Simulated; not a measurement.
# Eu2KSe6, r2SCAN: a self-consistent calculation at fixed positions

Program: an electronic-structure code (development build), plane waves with its own PAW datasets. The cell is a known structure type with other elements put in, at an estimated volume. It was generated, and needn't be a real material.

## Input

Lengths are in Å, energies in eV and positions fractional. Keys for the starting density, mixing and convergence are left out.

```yaml
crystal:
  lattice:
    - [0.0, 5.7735406, 0.0]
    - [4.21614554, 0.0, 0.0]
    - [2.10807226, 2.88677081, -11.26234196]
  atoms:
    - { symbol: Eu, position: [0.32122, 0.82122, 0.35756], spin: 7.0 }
    - { symbol: Eu, position: [0.67878, 0.17878, 0.64244], spin: 7.0 }
    - { symbol: K, position: [0.0, 0.0, 0.0] }
    - { symbol: Se, position: [0.22643, 0.22643, 0.54714] }
    - { symbol: Se, position: [0.77357, 0.77357, 0.45286] }
    - { symbol: Se, position: [0.63881, 0.39568, 0.20864] }
    - { symbol: Se, position: [0.15255, 0.39568, 0.20864] }
    - { symbol: Se, position: [0.36119, 0.60432, 0.79136] }
    - { symbol: Se, position: [0.84745, 0.60432, 0.79136] }
kpoints:
  mp_grid: { grid: [3, 4, 2], shift: [0.5, 0.0, 0.5] }
magnetization:
  spin_polarized: true
scf:
  occupations: { method: fermi_dirac }
hamiltonian:
  pseudopotentials: { kind: paw }
  xc: r2scan
basis:
  ecutwfc: 500
```

## Result

- Free energy: -51981.6348 eV per cell, -5775.7372 eV per atom (its zero depends on the PAW datasets)
- Energy extrapolated to zero smearing: -51981.4437 eV per cell
- Valence electrons: 139
- k-points at the start of the run: 12
- Spin: collinear
- Total spin moment of the cell: about 10.5 μB

Electrons near each atom are the smooth valence density's integral over a sphere (radii in Å: Eu 1.40, K 1.40, Se 1.40). The spheres may overlap, only waves up to 11 Å⁻¹ are summed, and the values aren't ionic charges. The spin moments are the program's own, from other spheres that don't overlap.

| Atom | Electrons | Spin moment, μB |
|---|---|---|
| Eu 1 | 14.67 | 6.43 |
| Eu 2 | 14.67 | 6.43 |
| K 3 | 7.80 | -0.01 |
| Se 4 | 14.97 | -0.49 |
| Se 5 | 14.97 | -0.49 |
| Se 6 | 14.85 | -0.25 |
| Se 7 | 14.85 | -0.25 |
| Se 8 | 14.85 | -0.25 |
| Se 9 | 14.85 | -0.25 |

Long-wave Fourier components of the smooth valence density, as its integral over the cell times exp(-iG·r), in electrons:

| h k l | d, Å | Re | Im |
|---|---|---|---|
| 0 0 1 | 11.262 | -25.4 | 0.00 |
| 0 0 2 | 5.631 | -24.4 | 0.00 |
| 1 0 0 | 5.593 | -2.52 | 0.00 |
| 1 0 1 | 5.593 | -2.52 | 0.00 |
| 1 0 2 | 4.577 | 20.8 | 0.00 |
| 1 0 -1 | 4.577 | 20.8 | 0.00 |
| 0 1 0 | 4.144 | -20.2 | 0.00 |
| 0 1 1 | 4.144 | -20.2 | 0.00 |
| 0 0 3 | 3.754 | -23.8 | 0.00 |
| 0 1 2 | 3.676 | -7.75 | 0.00 |
| 0 1 -1 | 3.676 | -7.75 | 0.00 |
| 1 0 3 | 3.552 | 6.78 | 0.00 |
| 1 0 -2 | 3.552 | 6.78 | 0.00 |
| 1 1 1 | 3.405 | 9.97 | 0.00 |

This state isn't known to be the ground state.
